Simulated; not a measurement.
# Rb2O4H6, revPBE: a self-consistent calculation at fixed positions

Program: an electronic-structure code (development build), plane waves with its own PAW datasets. The cell is a known structure type with other elements put in, at an estimated volume. It was generated, and needn't be a real material.

## Input

Lengths are in Å, energies in eV and positions fractional. Keys for the starting density, mixing and convergence are left out.

```yaml
crystal:
  lattice:
    - [0.0, 4.370276, 0.0]
    - [4.370276, 0.0, 0.0]
    - [2.185138, 2.185138, -7.713904]
  atoms:
    - { symbol: Rb, position: [0.875, 0.125, 0.75] }
    - { symbol: Rb, position: [0.125, 0.875, 0.25] }
    - { symbol: O, position: [0.706, 0.456, 0.088] }
    - { symbol: O, position: [0.456, 0.706, 0.588] }
    - { symbol: O, position: [0.294, 0.544, 0.912] }
    - { symbol: O, position: [0.544, 0.294, 0.412] }
    - { symbol: H, position: [0.625, 0.375, 0.25] }
    - { symbol: H, position: [0.375, 0.625, 0.75] }
    - { symbol: H, position: [0.5, 0.5, 0.0] }
    - { symbol: H, position: [0.5, 0.0, 0.5] }
    - { symbol: H, position: [0.0, 0.5, 0.0] }
    - { symbol: H, position: [0.5, 0.5, 0.5] }
kpoints:
  mp_grid: { grid: [4, 4, 3], shift: [0.5, 0.5, 0.5] }
magnetization:
  spin_polarized: false
scf:
  occupations: { method: fermi_dirac }
  lower_state_search: "off"
hamiltonian:
  pseudopotentials: { kind: paw }
  xc: revpbe
basis:
  ecutwfc: 420
```

## Result

- Free energy: -8917.7984 eV per cell, -743.1499 eV per atom (its zero depends on the PAW datasets)
- Energy extrapolated to zero smearing: -8917.7984 eV per cell
- Valence electrons: 48
- k-points at the start of the run: 16
- Spin: not polarised

Electrons near each atom are the smooth valence density's integral over a sphere (radii in Å: Rb 1.40, O 0.95, H 0.66). The spheres may overlap, only waves up to 11 Å⁻¹ are summed, and the values aren't ionic charges.

| Atom | Electrons |
|---|---|
| Rb 1 | 7.45 |
| Rb 2 | 7.45 |
| O 3 | 5.77 |
| O 4 | 5.77 |
| O 5 | 5.77 |
| O 6 | 5.77 |
| H 7 | 0.76 |
| H 8 | 0.76 |
| H 9 | 0.70 |
| H 10 | 0.70 |
| H 11 | 0.70 |
| H 12 | 0.70 |

Long-wave Fourier components of the smooth valence density, as the integral over the cell of the density times exp(-iG·r), in electrons:

| h k l | d, Å | Re | Im |
|---|---|---|---|
| 0 1 0 | 4.205 | -7.29 | 0.00 |
| 0 1 1 | 4.205 | -7.29 | 0.00 |
| 1 0 0 | 4.205 | -7.29 | 0.00 |
| 1 0 1 | 4.205 | 7.29 | 0.00 |
| 0 0 2 | 3.857 | -0.16 | 0.00 |
| 0 1 2 | 3.330 | -6.32 | 0.00 |
| 0 1 -1 | 3.330 | -6.32 | 0.00 |
| 1 0 2 | 3.330 | -6.32 | 0.00 |
| 1 0 -1 | 3.330 | 6.32 | 0.00 |
| 1 1 0 | 2.869 | 18.2 | 0.00 |
| 1 1 2 | 2.869 | -18.2 | 0.00 |
| 1 -1 1 | 2.869 | -18.2 | 0.00 |
| 1 -1 -1 | 2.869 | 18.2 | 0.00 |
| 0 1 3 | 2.521 | -14.2 | 0.00 |

This state isn't known to be the ground state.
